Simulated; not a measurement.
# S4GaInCd, PBE: a self-consistent calculation at fixed positions

Program: an electronic-structure code (development build), plane waves with its own PAW datasets. The cell matches entry 1538374 of the Crystallography Open Database, at 1.012 times its volume per atom.

## Input

Lengths are in Å, energies in eV and positions fractional. Keys for the starting density, mixing and convergence are left out.

```yaml
crystal:
  lattice:
    - [3.931185, 0.0, 0.0]
    - [-1.965592, 3.404506, 0.0]
    - [0.0, 0.0, 12.777606]
  atoms:
    - { symbol: S, position: [0.0, 0.0, 0.342] }
    - { symbol: S, position: [0.3333, 0.6667, 0.102] }
    - { symbol: Ga, position: [0.3333, 0.6667, 0.286] }
    - { symbol: In, position: [0.3333, 0.6667, 0.804] }
    - { symbol: Cd, position: [0.0, 0.0, 0.537] }
    - { symbol: S, position: [0.6667, 0.3333, 0.923] }
    - { symbol: S, position: [0.3333, 0.6667, 0.611] }
kpoints:
  mp_grid: { grid: [5, 5, 2], shift: [0.0, 0.0, 0.0] }
magnetization:
  spin_polarized: false
scf:
  occupations: { method: fermi_dirac }
  lower_state_search: "off"
hamiltonian:
  pseudopotentials: { kind: paw }
  xc: pbe
basis:
  ecutwfc: 420
```

## Result

- Free energy: -21244.7799 eV per cell, -3034.9686 eV per atom (its zero depends on the PAW datasets)
- Energy extrapolated to zero smearing: -21244.7134 eV per cell
- Valence electrons: 70
- k-points at the start of the run: 18
- Spin: not polarised

Electrons near each atom are the smooth valence density's integral over a sphere (radii in Å: S 1.32, Ga 1.40, In 1.40, Cd 1.40). The spheres may overlap, only waves up to 11 Å⁻¹ are summed, and the values aren't ionic charges.

| Atom | Electrons |
|---|---|
| S 1 | 5.41 |
| S 2 | 5.01 |
| Ga 3 | 12.08 |
| In 4 | 11.35 |
| Cd 5 | 18.89 |
| S 6 | 5.04 |
| S 7 | 5.49 |

Long-wave Fourier components of the smooth valence density, as the integral over the cell of the density times exp(-iG·r), in electrons:

| h k l | d, Å | Re | Im |
|---|---|---|---|
| 0 0 1 | 12.778 | -15.3 | 2.02 |
| 0 0 2 | 6.389 | 0.08 | 2.83 |
| 0 0 3 | 4.259 | -9.06 | 16.4 |
| 0 1 0 | 3.405 | 4.03 | 18.3 |
| 1 0 0 | 3.405 | 4.03 | -18.3 |
| 1 -1 0 | 3.405 | 4.01 | 18.3 |
| 1 0 1 | 3.290 | -19.6 | 2.49 |
| 1 0 -1 | 3.290 | -14.7 | 1.08 |
| 0 1 1 | 3.290 | -14.7 | -1.08 |
| 0 1 -1 | 3.290 | -19.6 | -2.49 |
| 1 -1 1 | 3.290 | -14.7 | -1.08 |
| 1 -1 -1 | 3.290 | -19.6 | -2.49 |
| 0 0 4 | 3.194 | 7.30 | -28.3 |
| 0 1 2 | 3.005 | 15.5 | -18.8 |

This state isn't known to be the ground state.
